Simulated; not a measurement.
# Ca2Te2, a composed functional: a self-consistent calculation at fixed positions

Program: an electronic-structure code (development build), plane waves with its own PAW datasets. The cell is a known structure type with other elements put in, then strained and with its atoms displaced. It was generated, and needn't be a real material.

## Input

Lengths are in Å, energies in eV and positions fractional. Keys for the starting density, mixing and convergence are left out.

```yaml
crystal:
  lattice:
    - [2.51278, 4.46811, -0.020207]
    - [-2.429515, 4.420036, -0.122501]
    - [0.165888, -0.133615, 7.857531]
  atoms:
    - { symbol: Ca, position: [0.369465, 0.279933, 0.026713] }
    - { symbol: Ca, position: [0.682688, 0.677887, 0.510188] }
    - { symbol: Te, position: [0.343902, 0.36315, 0.366266] }
    - { symbol: Te, position: [0.658432, 0.610126, 0.818986] }
kpoints:
  mp_grid: { grid: [4, 4, 3], shift: [0.0, 0.0, 0.5] }
magnetization:
  spin_polarized: false
scf:
  occupations: { method: fermi_dirac }
  lower_state_search: "off"
hamiltonian:
  pseudopotentials: { kind: paw }
  xc: { exchange: r2scan, correlation: pbe }
basis:
  ecutwfc: 500
```

## Result

- Free energy: -17637.3947 eV per cell, -4409.3487 eV per atom (its zero depends on the PAW datasets)
- Energy extrapolated to zero smearing: -17637.3947 eV per cell
- Valence electrons: 52
- k-points at the start of the run: 26
- Spin: not polarised

Electrons near each atom are the smooth valence density's integral over a sphere (radii in Å: Ca 1.40, Te 1.40). The spheres may overlap, only waves up to 11 Å⁻¹ are summed, and the values aren't ionic charges.

| Atom | Electrons |
|---|---|
| Ca 1 | 8.38 |
| Ca 2 | 8.56 |
| Te 3 | 14.31 |
| Te 4 | 14.31 |

Long-wave Fourier components of the smooth valence density, as the integral over the cell of the density times exp(-iG·r), in electrons:

| h k l | d, Å | Re | Im |
|---|---|---|---|
| 0 0 1 | 7.849 | -3.80 | 1.54 |
| 1 1 0 | 4.441 | -13.6 | -0.12 |
| 1 0 0 | 4.354 | -21.3 | 1.40 |
| 0 1 0 | 4.280 | -21.8 | -2.00 |
| 0 0 2 | 3.925 | 4.01 | 17.4 |
| 1 1 -1 | 3.923 | -18.1 | -3.30 |
| 0 1 -1 | 3.844 | 17.6 | -1.12 |
| 1 0 1 | 3.841 | -17.1 | -0.74 |
| 1 1 1 | 3.811 | 21.5 | -0.33 |
| 1 0 -1 | 3.774 | 16.7 | -0.14 |
| 0 1 1 | 3.677 | -11.3 | -5.76 |
| 1 1 -2 | 2.991 | -4.68 | 6.74 |
| 0 1 -2 | 2.972 | 0.56 | 7.51 |
| 1 0 2 | 2.946 | -0.97 | -10.3 |

This state isn't known to be the ground state.
